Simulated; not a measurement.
# S4CrGe2, PBE with spin-orbit coupling: a self-consistent calculation at fixed positions

Program: an electronic-structure code (development build), plane waves with its own PAW datasets. The cell is a known structure type with other elements put in, at an estimated volume. It was generated, and needn't be a real material.

## Input

Lengths are in Å, energies in eV and positions fractional. Keys for the starting density, mixing and convergence are left out.

```yaml
crystal:
  lattice:
    - [3.72806333, 0.0, 0.0]
    - [-1.86403167, 3.22859971, 0.0]
    - [-1.86403167, 1.07620024, 11.96207547]
  atoms:
    - { symbol: S, position: [0.459, 0.541, 0.377] }
    - { symbol: S, position: [0.294, 0.706, 0.882] }
    - { symbol: S, position: [0.872, 0.128, 0.616] }
    - { symbol: S, position: [0.04, 0.96, 0.12] }
    - { symbol: Cr, position: [0.396, 0.604, 0.188], spin: 3, spin_axis: [0.0588, 0.26928, 0.96127] }
    - { symbol: Ge, position: [0.166, 0.834, 0.498] }
    - { symbol: Ge, position: [0.937, 0.063, 0.811] }
kpoints:
  mp_grid: { grid: [6, 6, 2], shift: [0.0, 0.0, 0.5] }
magnetization:
  noncollinear: true
  spin_orbit: true
scf:
  occupations: { method: fermi_dirac, width: 0.0423 }
hamiltonian:
  pseudopotentials: { kind: paw_fr }
  xc: pbe
basis:
  ecutwfc: 420
```

## Result

- Free energy: -15577.4596 eV per cell, -2225.3514 eV per atom (its zero depends on the PAW datasets)
- Energy extrapolated to zero smearing: -15577.4471 eV per cell
- Valence electrons: 66
- k-points at the start of the run: 72
- Spin: spinor wavefunctions
- Total spin moment of the cell: about (0.3, -0.1, 3.0) μB

Electrons near each atom are the smooth valence density's integral over a sphere (radii in Å: S 1.32, Cr 1.40, Ge 1.40). The spheres may overlap, only waves up to 11 Å⁻¹ are summed, and the values aren't ionic charges. The spin moments are the program's own, under a smooth weight round each atom that overlaps its neighbours', so an atom can show some of a neighbour's spin and they needn't add up to the total.

| Atom | Electrons | Spin moment (x, y, z), μB |
|---|---|---|
| S 1 | 5.38 | 0.00, 0.00, -0.01 |
| S 2 | 5.40 | 0.00, 0.00, 0.01 |
| S 3 | 5.35 | 0.00, 0.00, -0.01 |
| S 4 | 5.46 | 0.00, 0.00, 0.03 |
| Cr 5 | 13.44 | 0.28, -0.08, 2.63 |
| Ge 6 | 12.74 | 0.00, 0.00, 0.00 |
| Ge 7 | 13.13 | 0.00, 0.00, 0.01 |

Long-wave Fourier components of the smooth valence density, as its integral over the cell times exp(-iG·r), in electrons:

| h k l | d, Å | Re | Im |
|---|---|---|---|
| 0 0 1 | 11.962 | -3.33 | -0.41 |
| 0 0 2 | 5.981 | -3.92 | 0.18 |
| 0 0 3 | 3.987 | -30.8 | -0.27 |
| 0 1 0 | 3.216 | 7.73 | 12.9 |
| 1 -1 -1 | 3.216 | 7.73 | 12.9 |
| 1 0 0 | 3.216 | 7.73 | -12.9 |
| 0 1 1 | 3.178 | 7.10 | 12.1 |
| 1 -1 0 | 3.178 | 7.10 | 12.1 |
| 1 0 -1 | 3.178 | 7.10 | -12.1 |
| 0 1 -1 | 3.038 | -11.8 | -20.1 |
| 1 -1 -2 | 3.038 | -11.8 | -20.1 |
| 1 0 1 | 3.038 | -11.8 | 20.1 |
| 0 0 4 | 2.990 | -0.30 | -0.17 |
| 0 1 2 | 2.944 | 5.91 | 10.9 |

This state isn't known to be the ground state.
